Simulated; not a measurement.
# Pb2Tl4Zr2S8, r2SCAN: a self-consistent calculation at fixed positions

Program: an electronic-structure code (development build), plane waves with its own PAW datasets. The cell is a slab in vacuum. It was generated, and needn't be a real material.

## Input

Lengths are in Å, energies in eV and positions fractional. Keys for the starting density, mixing and convergence are left out.

```yaml
crystal:
  lattice:
    - [8.169912, 0.0, 0.0]
    - [-4.08091, 7.713773, 0.0]
    - [0.0, 0.0, 22.10174221]
  atoms:
    - { symbol: Pb, position: [0.675119, 0.117484, 0.46301915] }
    - { symbol: Pb, position: [0.506718, 0.256073, 0.60996312] }
    - { symbol: Tl, position: [0.677202, 0.610836, 0.47558279] }
    - { symbol: Tl, position: [0.174843, 0.600062, 0.46458571] }
    - { symbol: Tl, position: [0.511595, 0.769342, 0.60446027] }
    - { symbol: Tl, position: [0.9918, 0.749371, 0.61541493] }
    - { symbol: Zr, position: [0.174857, 0.100382, 0.4699706] }
    - { symbol: Zr, position: [0.991638, 0.246945, 0.61458858] }
    - { symbol: S, position: [0.298777, 0.382295, 0.54221862] }
    - { symbol: S, position: [0.02807, 0.855122, 0.39657416] }
    - { symbol: S, position: [0.88856, 0.986054, 0.54413309] }
    - { symbol: S, position: [0.002278, 0.22379, 0.39955089] }
    - { symbol: S, position: [0.492998, 0.265367, 0.4123299] }
    - { symbol: S, position: [0.313444, 0.973331, 0.52481482] }
    - { symbol: S, position: [0.552423, 0.820372, 0.38458507] }
    - { symbol: S, position: [0.856139, 0.398948, 0.54999643] }
kpoints:
  mp_grid: { grid: [3, 3, 1], shift: [0.0, 0.0, 0.0] }
magnetization:
  spin_polarized: false
scf:
  occupations: { method: gaussian, width: 0.0276 }
  lower_state_search: "off"
hamiltonian:
  pseudopotentials: { kind: paw }
  xc: r2scan
efield:
  axis: 3
  dipole_correction: true
basis:
  ecutwfc: 500
```

## Result

- Free energy: -85316.3393 eV per cell, -5332.2712 eV per atom (its zero depends on the PAW datasets)
- Energy extrapolated to zero smearing: -85316.3345 eV per cell
- Valence electrons: 152
- k-points at the start of the run: 5
- Spin: not polarised

Electrons near each atom are the smooth valence density's integral over a sphere (radii in Å: Pb 1.40, Tl 1.40, Zr 1.40, S 1.32). The spheres may overlap, only waves up to 11 Å⁻¹ are summed, and the values aren't ionic charges.

| Atom | Electrons |
|---|---|
| Pb 1 | 11.92 |
| Pb 2 | 11.86 |
| Tl 3 | 11.14 |
| Tl 4 | 11.12 |
| Tl 5 | 11.13 |
| Tl 6 | 11.15 |
| Zr 7 | 10.08 |
| Zr 8 | 9.83 |
| S 9 | 5.28 |
| S 10 | 5.10 |
| S 11 | 5.34 |
| S 12 | 5.12 |
| S 13 | 5.21 |
| S 14 | 5.43 |
| S 15 | 4.94 |
| S 16 | 5.28 |

Long-wave Fourier components of the smooth valence density, as its integral over the cell times exp(-iG·r), in electrons:

| h k l | d, Å | Re | Im |
|---|---|---|---|
| 0 0 1 | 22.102 | -131 | 14.2 |
| 0 0 2 | 11.051 | 79.6 | -18.2 |
| 0 1 0 | 7.714 | 8.90 | -7.07 |
| 0 0 3 | 7.367 | -22.8 | 8.60 |
| 0 1 1 | 7.283 | -6.01 | 3.35 |
| 0 1 -1 | 7.283 | -8.35 | 10.1 |
| 1 0 0 | 7.222 | 1.06 | 2.46 |
| 1 -1 0 | 7.218 | 2.10 | -1.46 |
| 1 0 1 | 6.864 | -1.75 | -0.84 |
| 1 0 -1 | 6.864 | 0.66 | -2.32 |
| 1 -1 1 | 6.862 | 1.13 | 1.08 |
| 1 -1 -1 | 6.862 | -4.58 | 1.80 |
| 0 1 2 | 6.325 | 1.82 | -0.63 |
| 0 1 -2 | 6.325 | 4.24 | -10.8 |

This state isn't known to be the ground state.
